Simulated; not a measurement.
# CO3, PBE: a self-consistent calculation at fixed positions

Program: an electronic-structure code (development build), plane waves with its own PAW datasets. The system is an isolated atom, molecule or cluster in a periodic box.

## Input

Lengths are in Å, energies in eV and positions fractional. Keys for the starting density, mixing and convergence are left out.

```yaml
crystal:
  lattice:
    - [10.198516, 0.0, 0.0]
    - [0.0, 9.840667, 0.0]
    - [0.0, 0.0, 10.379329]
  atoms:
    - { symbol: C, position: [0.487567092, 0.459843875, 0.519288807] }
    - { symbol: O, position: [0.58610331, 0.496851215, 0.593313584] }
    - { symbol: O, position: [0.535835446, 0.42894775, 0.406686416] }
    - { symbol: O, position: [0.41389669, 0.57105225, 0.50294107] }
kpoints:
  mp_grid: { grid: [1, 1, 1], shift: [0.0, 0.0, 0.0] }
magnetization:
  spin_polarized: false
scf:
  occupations: { method: gaussian, width: 0.1776 }
  lower_state_search: "off"
hamiltonian:
  pseudopotentials: { kind: paw }
  xc: pbe
basis:
  ecutwfc: 420
```

## Result

- Free energy: -1944.8594 eV per cell, -486.2149 eV per atom (its zero depends on the PAW datasets)
- Energy extrapolated to zero smearing: -1944.8226 eV per cell
- Valence electrons: 22
- k-points at the start of the run: 1
- Spin: not polarised

Electrons near each atom are the smooth valence density's integral over a sphere (radii in Å: C 1.06, O 0.95). The spheres may overlap, only waves up to 11 Å⁻¹ are summed, and the values aren't ionic charges.

| Atom | Electrons |
|---|---|
| C 1 | 5.58 |
| O 2 | 5.64 |
| O 3 | 5.66 |
| O 4 | 5.60 |

Long-wave Fourier components of the smooth valence density, as its integral over the cell times exp(-iG·r), in electrons:

| h k l | d, Å | Re | Im |
|---|---|---|---|
| 0 0 1 | 10.379 | -19.2 | 0.51 |
| 1 0 0 | 10.198 | -19.3 | 1.07 |
| 0 1 0 | 9.841 | -19.9 | -0.96 |
| 1 0 1 | 7.274 | 16.0 | -0.41 |
| 1 0 -1 | 7.274 | 17.7 | -0.23 |
| 0 1 1 | 7.141 | 16.1 | -0.34 |
| 0 1 -1 | 7.141 | 18.6 | 1.25 |
| 1 1 0 | 7.082 | 19.3 | -0.02 |
| 1 -1 0 | 7.082 | 15.6 | -2.40 |
| 1 1 1 | 5.850 | -14.8 | -0.08 |
| 1 1 -1 | 5.850 | -19.1 | -0.34 |
| 1 -1 1 | 5.850 | -13.9 | 1.82 |
| 1 -1 -1 | 5.850 | -13.2 | 0.61 |
| 0 0 2 | 5.190 | 12.4 | -0.87 |

This state isn't known to be the ground state.
